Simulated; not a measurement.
# In2Bi2, PBE: a self-consistent calculation at fixed positions

Program: an electronic-structure code (development build), plane waves with its own PAW datasets. The cell matches entry 1527695 of the Crystallography Open Database, at 0.982 times its volume per atom.

## Input

Lengths are in Å, energies in eV and positions fractional. Keys for the starting density, mixing and convergence are left out.

```yaml
crystal:
  lattice:
    - [4.928785, 0.0, 0.0]
    - [0.0, 4.928785, 0.0]
    - [0.0, 0.0, 4.81021]
  atoms:
    - { symbol: In, position: [0.0, 0.0, 0.0] }
    - { symbol: In, position: [0.5, 0.5, 0.0] }
    - { symbol: Bi, position: [0.0, 0.5, 0.3918] }
    - { symbol: Bi, position: [0.5, 0.0, 0.6082] }
kpoints:
  mp_grid: { grid: [4, 4, 4], shift: [0.5, 0.5, 0.5] }
magnetization:
  spin_polarized: false
scf:
  occupations: { method: fermi_dirac }
  lower_state_search: "off"
hamiltonian:
  pseudopotentials: { kind: paw }
  xc: pbe
basis:
  ecutwfc: 420
```

## Result

- Free energy: -35988.7150 eV per cell, -8997.1787 eV per atom (its zero depends on the PAW datasets)
- Energy extrapolated to zero smearing: -35988.6936 eV per cell
- Valence electrons: 56
- k-points at the start of the run: 6
- Spin: not polarised

Electrons near each atom are the smooth valence density's integral over a sphere (radii in Å: In 1.40, Bi 1.40). The spheres may overlap, only waves up to 11 Å⁻¹ are summed, and the values aren't ionic charges.

| Atom | Electrons |
|---|---|
| In 1 | 11.39 |
| In 2 | 11.39 |
| Bi 3 | 12.82 |
| Bi 4 | 12.82 |

Long-wave Fourier components of the smooth valence density, as its integral over the cell times exp(-iG·r), in electrons:

| h k l | d, Å | Re | Im |
|---|---|---|---|
| 0 0 1 | 4.810 | 2.73 | 0.00 |
| 1 1 0 | 3.485 | -1.27 | 0.00 |
| 1 -1 0 | 3.485 | -1.27 | 0.00 |
| 0 1 1 | 3.442 | 0.00 | 11.4 |
| 0 1 -1 | 3.442 | 0.00 | -11.4 |
| 1 0 1 | 3.442 | 0.00 | -11.4 |
| 1 0 -1 | 3.442 | 0.00 | 11.4 |
| 1 1 1 | 2.822 | 25.7 | 0.00 |
| 1 1 -1 | 2.822 | 25.7 | 0.00 |
| 1 -1 1 | 2.822 | 25.7 | 0.00 |
| 1 -1 -1 | 2.822 | 25.7 | 0.00 |
| 0 2 0 | 2.464 | 24.7 | 0.00 |
| 2 0 0 | 2.464 | 24.7 | 0.00 |
| 0 0 2 | 2.405 | 14.5 | 0.00 |

This state isn't known to be the ground state.
